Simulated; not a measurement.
# INa2O4F4, a composed functional: a self-consistent calculation at fixed positions

Program: an electronic-structure code (development build), plane waves with its own PAW datasets. The cell is a crystal's, with a point defect. It was generated, and needn't be a real material.

## Input

Lengths are in Å, energies in eV and positions fractional. Keys for the starting density, mixing and convergence are left out.

```yaml
crystal:
  lattice:
    - [3.409372, 3.546961, -0.062869]
    - [3.321479, -3.463235, -0.019219]
    - [0.087082, 0.044111, -7.261516]
  atoms:
    - { symbol: I, position: [0.532797, 0.473561, 0.756197] }
    - { symbol: Na, position: [0.976488, 0.002799, 0.002967] }
    - { symbol: Na, position: [0.012559, 0.002665, 0.495551] }
    - { symbol: O, position: [0.708651, 0.307633, 0.943976] }
    - { symbol: O, position: [0.296227, 0.67447, 0.439465] }
    - { symbol: O, position: [0.319766, 0.666719, 0.046128] }
    - { symbol: O, position: [0.693436, 0.305208, 0.564534] }
    - { symbol: F, position: [0.23881, 0.204586, 0.742663] }
    - { symbol: F, position: [0.738669, 0.825366, 0.256815] }
    - { symbol: F, position: [0.15619, 0.257552, 0.255982] }
    - { symbol: F, position: [0.806341, 0.749413, 0.754154] }
kpoints:
  mp_grid: { grid: [4, 4, 3], shift: [0.0, 0.5, 0.0] }
magnetization:
  spin_polarized: false
scf:
  occupations: { method: gaussian, width: 0.0173 }
  lower_state_search: "off"
hamiltonian:
  pseudopotentials: { kind: paw }
  xc: { exchange: r2scan, correlation: pbe }
basis:
  ecutwfc: 500
```

## Result

- Free energy: -15999.8766 eV per cell, -1454.5342 eV per atom (its zero depends on the PAW datasets)
- Energy extrapolated to zero smearing: -15999.8738 eV per cell
- Valence electrons: 87
- k-points at the start of the run: 24
- Spin: not polarised

Electrons near each atom are the smooth valence density's integral over a sphere (radii in Å: I 1.40, Na 1.40, O 0.95, F 0.96). The spheres may overlap, only waves up to 11 Å⁻¹ are summed, and the values aren't ionic charges.

| Atom | Electrons |
|---|---|
| I 1 | 16.10 |
| Na 2 | 8.44 |
| Na 3 | 8.46 |
| O 4 | 5.69 |
| O 5 | 5.15 |
| O 6 | 5.18 |
| O 7 | 5.71 |
| F 8 | 6.80 |
| F 9 | 6.50 |
| F 10 | 6.50 |
| F 11 | 6.84 |

Long-wave Fourier components of the smooth valence density, as its integral over the cell times exp(-iG·r), in electrons:

| h k l | d, Å | Re | Im |
|---|---|---|---|
| 0 0 1 | 7.260 | 0.19 | 14.7 |
| 1 0 0 | 4.915 | 1.19 | 4.47 |
| 0 1 0 | 4.795 | -1.89 | -3.86 |
| 1 0 1 | 4.119 | -8.66 | -10.0 |
| 1 0 -1 | 4.022 | 6.77 | 14.8 |
| 0 1 1 | 4.017 | 6.45 | -12.3 |
| 0 1 -1 | 3.984 | -8.47 | 12.9 |
| 0 0 2 | 3.630 | -5.88 | 2.01 |
| 1 -1 0 | 3.504 | 31.3 | 1.01 |
| 1 1 0 | 3.364 | 22.0 | -0.15 |
| 1 -1 1 | 3.170 | 17.2 | 11.8 |
| 1 -1 -1 | 3.141 | -17.1 | -7.63 |
| 1 1 1 | 3.080 | 1.34 | 10.5 |
| 1 1 -1 | 3.025 | 0.80 | -8.78 |

This state isn't known to be the ground state.
